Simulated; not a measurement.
# Sb2Ni4, PBE: a self-consistent calculation at fixed positions

Program: an electronic-structure code (development build), plane waves with its own PAW datasets. The cell is a known structure type with other elements put in, then strained and with its atoms displaced. It was generated, and needn't be a real material.

## Input

Lengths are in Å, energies in eV and positions fractional. Keys for the starting density, mixing and convergence are left out.

```yaml
crystal:
  lattice:
    - [-3.144174, 3.079871, 2.580431]
    - [3.18777, -3.070158, 2.62025]
    - [3.137874, 3.063858, -2.569017]
  atoms:
    - { symbol: Sb, position: [0.269147, 0.278598, 0.0123] }
    - { symbol: Sb, position: [0.788703, 0.760789, 0.027464] }
    - { symbol: Ni, position: [0.622193, 0.129697, 0.714499] }
    - { symbol: Ni, position: [0.266458, 0.379581, 0.512854] }
    - { symbol: Ni, position: [0.39022, 0.894376, 0.20296] }
    - { symbol: Ni, position: [0.844892, 0.640946, 0.54595] }
kpoints:
  mp_grid: { grid: [5, 5, 4], shift: [0.5, 0.0, 0.0] }
magnetization:
  spin_polarized: false
scf:
  occupations: { method: fermi_dirac, width: 0.0324 }
  lower_state_search: "off"
hamiltonian:
  pseudopotentials: { kind: paw }
  xc: pbe
basis:
  ecutwfc: 420
```

## Result

- Free energy: -36324.3107 eV per cell, -6054.0518 eV per atom (its zero depends on the PAW datasets)
- Energy extrapolated to zero smearing: -36324.3046 eV per cell
- Valence electrons: 102
- k-points at the start of the run: 51
- Spin: not polarised

Electrons near each atom are the smooth valence density's integral over a sphere (radii in Å: Sb 1.40, Ni 1.38). The spheres may overlap, only waves up to 11 Å⁻¹ are summed, and the values aren't ionic charges.

| Atom | Electrons |
|---|---|
| Sb 1 | 13.41 |
| Sb 2 | 13.43 |
| Ni 3 | 17.35 |
| Ni 4 | 17.55 |
| Ni 5 | 17.53 |
| Ni 6 | 17.44 |

Long-wave Fourier components of the smooth valence density, as its integral over the cell times exp(-iG·r), in electrons:

| h k l | d, Å | Re | Im |
|---|---|---|---|
| 1 -1 0 | 4.412 | 7.53 | -7.26 |
| 0 0 1 | 4.402 | -7.09 | 3.19 |
| 0 1 0 | 4.050 | 0.51 | -0.22 |
| 1 0 -1 | 3.985 | 14.7 | -5.03 |
| 1 0 0 | 3.977 | -14.4 | -1.90 |
| 0 1 -1 | 3.962 | 1.99 | 9.23 |
| 1 -1 -1 | 3.163 | -0.38 | 3.25 |
| 1 -1 1 | 3.072 | 5.67 | 2.25 |
| 1 1 -1 | 2.600 | 28.0 | -11.0 |
| 0 1 1 | 2.489 | 31.1 | -0.48 |
| 1 -2 0 | 2.489 | -44.0 | 3.08 |
| 2 -1 -1 | 2.462 | -32.8 | 13.4 |
| 1 0 -2 | 2.455 | 16.7 | -10.2 |
| 1 0 1 | 2.449 | -22.0 | 0.05 |

This state isn't known to be the ground state.
